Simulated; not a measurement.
# Pt4Eu4Ge4, PBE: a self-consistent calculation at fixed positions

Program: an electronic-structure code (development build), plane waves with its own PAW datasets. The cell is strained, with displaced atoms. It was generated, and needn't be a real material.

## Input

Lengths are in Å, energies in eV and positions fractional. Keys for the starting density, mixing and convergence are left out.

```yaml
crystal:
  lattice:
    - [6.549796, -0.006216, -0.051741]
    - [-0.006216, 6.509339, -0.042124]
    - [-0.051741, -0.042124, 6.36206]
  atoms:
    - { symbol: Pt, position: [0.413066, 0.391411, 0.379598] }
    - { symbol: Pt, position: [0.073705, 0.610015, 0.893407] }
    - { symbol: Pt, position: [0.929784, 0.0859, 0.590984] }
    - { symbol: Pt, position: [0.584293, 0.925955, 0.070548] }
    - { symbol: Eu, position: [0.136376, 0.132844, 0.153011] }
    - { symbol: Eu, position: [0.388739, 0.868389, 0.635502] }
    - { symbol: Eu, position: [0.625387, 0.360836, 0.860897] }
    - { symbol: Eu, position: [0.85032, 0.625111, 0.345412] }
    - { symbol: Ge, position: [0.864689, 0.815454, 0.843317] }
    - { symbol: Ge, position: [0.663347, 0.179627, 0.333702] }
    - { symbol: Ge, position: [0.314168, 0.708121, 0.175041] }
    - { symbol: Ge, position: [0.157912, 0.29838, 0.665226] }
kpoints:
  mp_grid: { grid: [3, 3, 3], shift: [0.5, 0.5, 0.5] }
magnetization:
  spin_polarized: false
scf:
  occupations: { method: fermi_dirac }
  lower_state_search: "off"
hamiltonian:
  pseudopotentials: { kind: paw }
  xc: pbe
basis:
  ecutwfc: 420
```

## Result

- Free energy: -102318.3765 eV per cell, -8526.5314 eV per atom (its zero depends on the PAW datasets)
- Energy extrapolated to zero smearing: -102316.6346 eV per cell
- Valence electrons: 196
- k-points at the start of the run: 14
- Spin: not polarised

Electrons near each atom are the smooth valence density's integral over a sphere (radii in Å: Pt 1.40, Eu 1.40, Ge 1.40). The spheres may overlap, only waves up to 11 Å⁻¹ are summed, and the values aren't ionic charges.

| Atom | Electrons |
|---|---|
| Pt 1 | 17.28 |
| Pt 2 | 17.58 |
| Pt 3 | 17.40 |
| Pt 4 | 17.17 |
| Eu 5 | 14.73 |
| Eu 6 | 14.71 |
| Eu 7 | 14.68 |
| Eu 8 | 14.69 |
| Ge 9 | 14.28 |
| Ge 10 | 13.62 |
| Ge 11 | 13.26 |
| Ge 12 | 13.63 |

Long-wave Fourier components of the smooth valence density, as its integral over the cell times exp(-iG·r), in electrons:

| h k l | d, Å | Re | Im |
|---|---|---|---|
| 1 0 0 | 6.549 | 1.76 | -0.79 |
| 0 1 0 | 6.509 | 6.76 | -1.59 |
| 0 0 1 | 6.361 | 1.75 | -1.91 |
| 1 -1 0 | 4.621 | -0.97 | 6.19 |
| 1 1 0 | 4.612 | -1.23 | 15.4 |
| 1 0 -1 | 4.600 | 1.37 | -21.0 |
| 0 1 -1 | 4.579 | 3.58 | 22.9 |
| 1 0 1 | 4.527 | -1.31 | 24.2 |
| 0 1 1 | 4.520 | -3.20 | 26.5 |
| 1 1 -1 | 3.771 | -12.0 | 9.17 |
| 1 -1 -1 | 3.742 | -13.6 | -6.37 |
| 1 -1 1 | 3.735 | -17.4 | -3.17 |
| 1 1 1 | 3.698 | -11.9 | 3.91 |
| 2 0 0 | 3.275 | 5.63 | -1.57 |

This state isn't known to be the ground state.
